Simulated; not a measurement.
# H2Se, r2SCAN: a self-consistent calculation at fixed positions

Program: an electronic-structure code (development build), plane waves with its own PAW datasets. The cell is strained, with displaced atoms. It was generated, and needn't be a real material.

## Input

Lengths are in Å, energies in eV and positions fractional. Keys for the starting density, mixing and convergence are left out.

```yaml
crystal:
  lattice:
    - [0.090125, 3.074112, 3.036592]
    - [3.107829, 0.099153, 3.027563]
    - [3.152872, 3.110127, 0.05411]
  atoms:
    - { symbol: H, position: [0.219769, 0.253775, 0.274802] }
    - { symbol: H, position: [0.754822, 0.760229, 0.755613] }
    - { symbol: Se, position: [0.993066, 0.979333, 0.022673] }
kpoints:
  mp_grid: { grid: [5, 5, 5], shift: [0.0, 0.5, 0.5] }
magnetization:
  spin_polarized: false
scf:
  occupations: { method: fermi_dirac }
  lower_state_search: "off"
hamiltonian:
  pseudopotentials: { kind: paw }
  xc: r2scan
basis:
  ecutwfc: 500
```

## Result

- Free energy: -5505.4062 eV per cell, -1835.1354 eV per atom (its zero depends on the PAW datasets)
- Energy extrapolated to zero smearing: -5505.3943 eV per cell
- Valence electrons: 18
- k-points at the start of the run: 63
- Spin: not polarised

Electrons near each atom are the smooth valence density's integral over a sphere (radii in Å: H 0.66, Se 1.40). The spheres may overlap, only waves up to 11 Å⁻¹ are summed, and the values aren't ionic charges.

| Atom | Electrons |
|---|---|
| H 1 | 0.39 |
| H 2 | 0.38 |
| Se 3 | 14.51 |

Long-wave Fourier components of the smooth valence density, as the integral over the cell of the density times exp(-iG·r), in electrons:

| h k l | d, Å | Re | Im |
|---|---|---|---|
| 1 1 1 | 3.607 | 11.9 | 0.38 |
| 0 0 1 | 3.522 | 11.6 | -1.67 |
| 1 0 0 | 3.470 | 11.8 | 0.52 |
| 0 1 0 | 3.455 | 11.6 | 1.52 |
| 0 1 1 | 3.083 | 9.88 | 0.04 |
| 1 0 1 | 3.040 | 9.72 | -1.07 |
| 1 1 0 | 3.004 | 9.54 | 1.85 |
| 1 1 2 | 2.214 | 9.14 | -1.06 |
| 1 2 1 | 2.167 | 8.92 | 1.23 |
| 2 1 1 | 2.159 | 8.94 | 0.63 |
| 1 0 -1 | 2.137 | 8.73 | 1.64 |
| 1 -1 0 | 2.119 | 8.80 | -0.60 |
| 0 1 -1 | 2.115 | 8.51 | 2.20 |
| 1 2 2 | 1.886 | 7.33 | 0.12 |

This state isn't known to be the ground state.
